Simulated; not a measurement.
# Sc3Cu3IYbBi2O4, PBE: a self-consistent calculation at fixed positions

Program: an electronic-structure code (development build), plane waves with its own PAW datasets. The cell is a stack of two films. It was generated, and needn't be a real material.

## Input

Lengths are in Å, energies in eV and positions fractional. Keys for the starting density, mixing and convergence are left out.

```yaml
crystal:
  lattice:
    - [3.764645, -0.076973, -0.001438]
    - [-0.076973, 3.545904, 0.020218]
    - [-0.008078, 0.113556, 19.913691]
  atoms:
    - { symbol: Sc, position: [0.65756, 0.207278, 0.032767] }
    - { symbol: Sc, position: [0.643657, 0.199335, 0.170011] }
    - { symbol: Sc, position: [0.639018, 0.222597, 0.301801] }
    - { symbol: Cu, position: [0.164396, 0.690796, 0.097905] }
    - { symbol: Cu, position: [0.142406, 0.706351, 0.239426] }
    - { symbol: Cu, position: [0.15406, 0.715018, 0.375528] }
    - { symbol: I, position: [0.469674, 0.959854, 0.476409] }
    - { symbol: Yb, position: [0.474925, 0.968479, 0.75678] }
    - { symbol: Bi, position: [0.970433, 0.443848, 0.614775] }
    - { symbol: Bi, position: [0.983318, 0.447679, 0.903977] }
    - { symbol: O, position: [0.968212, 0.952764, 0.678891] }
    - { symbol: O, position: [0.459607, 0.465301, 0.681095] }
    - { symbol: O, position: [0.991848, 0.948203, 0.836287] }
    - { symbol: O, position: [0.471666, 0.43317, 0.83524] }
kpoints:
  mp_grid: { grid: [5, 5, 1], shift: [0.5, 0.0, 0.5] }
magnetization:
  spin_polarized: false
scf:
  occupations: { method: fermi_dirac }
  lower_state_search: "off"
hamiltonian:
  pseudopotentials: { kind: paw }
  xc: pbe
basis:
  ecutwfc: 420
```

## Result

- Free energy: -74654.4396 eV per cell, -5332.4600 eV per atom (its zero depends on the PAW datasets)
- Energy extrapolated to zero smearing: -74654.2237 eV per cell
- Valence electrons: 185
- k-points at the start of the run: 13
- Spin: not polarised

Electrons near each atom are the smooth valence density's integral over a sphere (radii in Å: Sc 1.40, Cu 1.40, I 1.40, Yb 1.40, Bi 1.40, O 0.95). The spheres may overlap, only waves up to 11 Å⁻¹ are summed, and the values aren't ionic charges.

| Atom | Electrons |
|---|---|
| Sc 1 | 9.47 |
| Sc 2 | 9.56 |
| Sc 3 | 9.46 |
| Cu 4 | 18.42 |
| Cu 5 | 18.47 |
| Cu 6 | 18.39 |
| I 7 | 15.16 |
| Yb 8 | 22.05 |
| Bi 9 | 12.77 |
| Bi 10 | 12.78 |
| O 11 | 5.69 |
| O 12 | 5.66 |
| O 13 | 5.64 |
| O 14 | 5.62 |

Long-wave Fourier components of the smooth valence density, as its integral over the cell times exp(-iG·r), in electrons:

| h k l | d, Å | Re | Im |
|---|---|---|---|
| 0 0 1 | 19.913 | 2.17 | -4.61 |
| 0 0 2 | 9.956 | -30.1 | -0.84 |
| 0 0 3 | 6.638 | -2.46 | -19.4 |
| 0 0 4 | 4.978 | -5.44 | -2.31 |
| 0 0 5 | 3.982 | -8.75 | -13.8 |
| 1 0 0 | 3.762 | 2.68 | -24.7 |
| 1 0 -1 | 3.697 | 23.7 | 22.2 |
| 1 0 1 | 3.696 | -8.29 | -10.7 |
| 0 1 0 | 3.543 | 3.62 | 24.3 |
| 1 0 -2 | 3.520 | 2.49 | 10.1 |
| 1 0 2 | 3.519 | 11.4 | 4.67 |
| 0 1 1 | 3.495 | 9.92 | 3.05 |
| 0 1 -1 | 3.482 | -31.3 | -20.5 |
| 0 1 2 | 3.350 | -13.4 | -3.30 |

This state isn't known to be the ground state.
